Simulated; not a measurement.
# HgFeMn2S4, PBE +U with spin-orbit coupling: a self-consistent calculation at fixed positions

Program: an electronic-structure code (development build), plane waves with its own PAW datasets. The cell is a known structure type with other elements put in, at an estimated volume. It was generated, and needn't be a real material.

## Input

Lengths are in Å, energies in eV and positions fractional. Keys for the starting density, mixing and convergence are left out.

```yaml
crystal:
  lattice:
    - [0.0, 5.408893, 0.0]
    - [5.408893, 0.0, 0.0]
    - [2.704446, 2.704446, -5.263681]
  atoms:
    - { symbol: Hg, position: [0.0, 0.0, 0.0] }
    - { symbol: Fe, position: [0.5, 0.5, 0.0], spin: 4, spin_axis: [0.41565, 0.41565, -0.80899] }
    - { symbol: Mn, position: [0.25, 0.75, 0.5], spin: -4.5, spin_axis: [0.41565, 0.41565, -0.80899] }
    - { symbol: Mn, position: [0.75, 0.25, 0.5], spin: 4.5, spin_axis: [0.41565, 0.41565, -0.80899] }
    - { symbol: S, position: [0.60342, 0.60342, 0.27356] }
    - { symbol: S, position: [0.39658, 0.87698, 0.72644] }
    - { symbol: S, position: [0.12302, 0.12302, 0.27356] }
    - { symbol: S, position: [0.87698, 0.39658, 0.72644] }
kpoints:
  mp_grid: { grid: [4, 4, 4], shift: [0.0, 0.0, 0.5] }
magnetization:
  noncollinear: true
  spin_orbit: true
scf:
  occupations: { method: gaussian, width: 0.1914 }
hamiltonian:
  pseudopotentials: { kind: paw_fr }
  xc: pbe
  hubbard:
    projectors: all-electron-ortho-atomic
    sites:
      - { species: Fe, l: d, u_eff: 3.03 }
      - { species: Mn, l: d, u_eff: 6.76 }
total_charge: 2
basis:
  ecutwfc: 420
```

## Result

- Free energy: -29756.5557 eV per cell, -3719.5695 eV per atom (its zero depends on the PAW datasets)
- Energy extrapolated to zero smearing: -29756.5237 eV per cell
- Valence electrons: 88
- k-points at the start of the run: 64
- Spin: spinor wavefunctions
- Total spin moment of the cell: about (0.0, 0.0, 4.0) μB

Electrons near each atom are the smooth valence density's integral over a sphere (radii in Å: Hg 1.40, Fe 1.40, Mn 1.40, S 1.32). The spheres may overlap, only waves up to 11 Å⁻¹ are summed, and the values aren't ionic charges. The spin moments are the program's own, under a smooth weight round each atom that overlaps its neighbours', so an atom can show some of a neighbour's spin and they needn't add up to the total.

| Atom | Electrons | Spin moment (x, y, z), μB |
|---|---|---|
| Hg 1 | 18.61 | 0.00, 0.00, -0.08 |
| Fe 2 | 15.17 | -0.01, -0.01, -3.63 |
| Mn 3 | 14.40 | 0.02, 0.02, 4.03 |
| Mn 4 | 14.40 | 0.02, 0.02, 4.03 |
| S 5 | 5.49 | 0.00, 0.00, -0.13 |
| S 6 | 5.49 | 0.00, 0.00, -0.13 |
| S 7 | 5.49 | 0.00, 0.00, -0.13 |
| S 8 | 5.49 | 0.00, 0.00, -0.13 |

Eigenvalues of the Hubbard occupation matrices (spin and orbital together):

- Fe 2 3d: 0.09 0.10 0.26 0.32 0.35 0.99 0.99 0.99 1.00 1.00
- Mn 3 3d: 0.03 0.03 0.08 0.08 0.11 0.96 0.97 0.97 0.99 0.99
- Mn 4 3d: 0.03 0.03 0.08 0.08 0.11 0.96 0.97 0.97 0.99 0.99

Long-wave Fourier components of the smooth valence density, as its integral over the cell times exp(-iG·r), in electrons:

| h k l | d, Å | Re | Im |
|---|---|---|---|
| 0 0 1 | 5.264 | 2.19 | 0.00 |
| 0 1 0 | 4.811 | 2.02 | 0.00 |
| 1 0 0 | 4.811 | 2.02 | 0.00 |
| 0 1 1 | 4.811 | 2.02 | 0.00 |
| 1 0 1 | 4.811 | 2.02 | 0.00 |
| 1 -1 0 | 3.825 | 4.12 | 0.00 |
| 1 1 1 | 3.825 | 4.12 | 0.00 |
| 1 1 0 | 3.094 | 45.0 | -10.9 |
| 1 -1 1 | 3.094 | 45.0 | -10.9 |
| 1 -1 -1 | 3.094 | 45.0 | 10.9 |
| 1 1 2 | 3.094 | 45.0 | 10.9 |
| 0 1 -1 | 2.944 | 1.70 | 0.00 |
| 1 0 -1 | 2.944 | 1.70 | 0.00 |
| 0 1 2 | 2.944 | 1.70 | 0.00 |

This state isn't known to be the ground state.
